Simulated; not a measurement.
# OsF6K, a composed functional: a self-consistent calculation at fixed positions

Program: an electronic-structure code (development build), plane waves with its own PAW datasets. The cell is strained, with displaced atoms. It was generated, and needn't be a real material.

## Input

Lengths are in Å, energies in eV and positions fractional. Keys for the starting density, mixing and convergence are left out.

```yaml
crystal:
  lattice:
    - [4.811898, 0.010536, -0.033245]
    - [-0.590972, 4.778949, 0.022218]
    - [-0.635564, -0.666249, 4.697966]
  atoms:
    - { symbol: Os, position: [0.002302, 0.008663, 0.002318] }
    - { symbol: F, position: [0.739165, 0.784222, 0.117032] }
    - { symbol: F, position: [0.096967, 0.69879, 0.788493] }
    - { symbol: F, position: [0.773543, 0.098421, 0.728579] }
    - { symbol: F, position: [0.277202, 0.223894, 0.915613] }
    - { symbol: F, position: [0.886537, 0.297873, 0.216505] }
    - { symbol: F, position: [0.202763, 0.90143, 0.278196] }
    - { symbol: K, position: [0.498233, 0.510061, 0.497647] }
kpoints:
  mp_grid: { grid: [4, 4, 4], shift: [0.0, 0.0, 0.0] }
magnetization:
  spin_polarized: false
scf:
  occupations: { method: tetrahedron }
  lower_state_search: "off"
hamiltonian:
  pseudopotentials: { kind: paw }
  xc:
    exchange: { pbe: { weight: 1.0, kappa: 0.744, mu: 0.1025 } }
    correlation: pbesol
basis:
  ecutwfc: 420
```

## Result

- Free energy: -17512.3882 eV per cell, -2189.0485 eV per atom (its zero depends on the PAW datasets)
- Valence electrons: 67
- k-points at the start of the run: 36
- Spin: not polarised

Electrons near each atom are the smooth valence density's integral over a sphere (radii in Å: Os 1.40, F 0.96, K 1.40). The spheres may overlap, only waves up to 11 Å⁻¹ are summed, and the values aren't ionic charges.

| Atom | Electrons |
|---|---|
| Os 1 | 18.01 |
| F 2 | 6.85 |
| F 3 | 6.77 |
| F 4 | 6.87 |
| F 5 | 6.88 |
| F 6 | 6.79 |
| F 7 | 6.91 |
| K 8 | 7.82 |

Long-wave Fourier components of the smooth valence density, as the integral over the cell of the density times exp(-iG·r), in electrons:

| h k l | d, Å | Re | Im |
|---|---|---|---|
| 0 1 0 | 4.736 | 14.1 | -0.28 |
| 1 0 0 | 4.718 | 16.7 | 0.59 |
| 0 0 1 | 4.696 | 16.4 | -1.34 |
| 1 0 -1 | 3.623 | 14.0 | 0.28 |
| 1 -1 0 | 3.603 | 13.0 | -0.18 |
| 0 1 -1 | 3.588 | 13.0 | -1.15 |
| 1 1 0 | 3.131 | 15.4 | 0.81 |
| 0 1 1 | 3.128 | 16.2 | -1.96 |
| 1 0 1 | 3.095 | 17.2 | -1.22 |
| 1 -1 -1 | 2.880 | 12.3 | 1.20 |
| 1 1 -1 | 2.875 | 11.0 | 0.98 |
| 1 -1 1 | 2.837 | 8.50 | -1.88 |
| 1 1 1 | 2.399 | -19.4 | 0.10 |
| 0 2 0 | 2.368 | -2.60 | -0.94 |

This state isn't known to be the ground state.
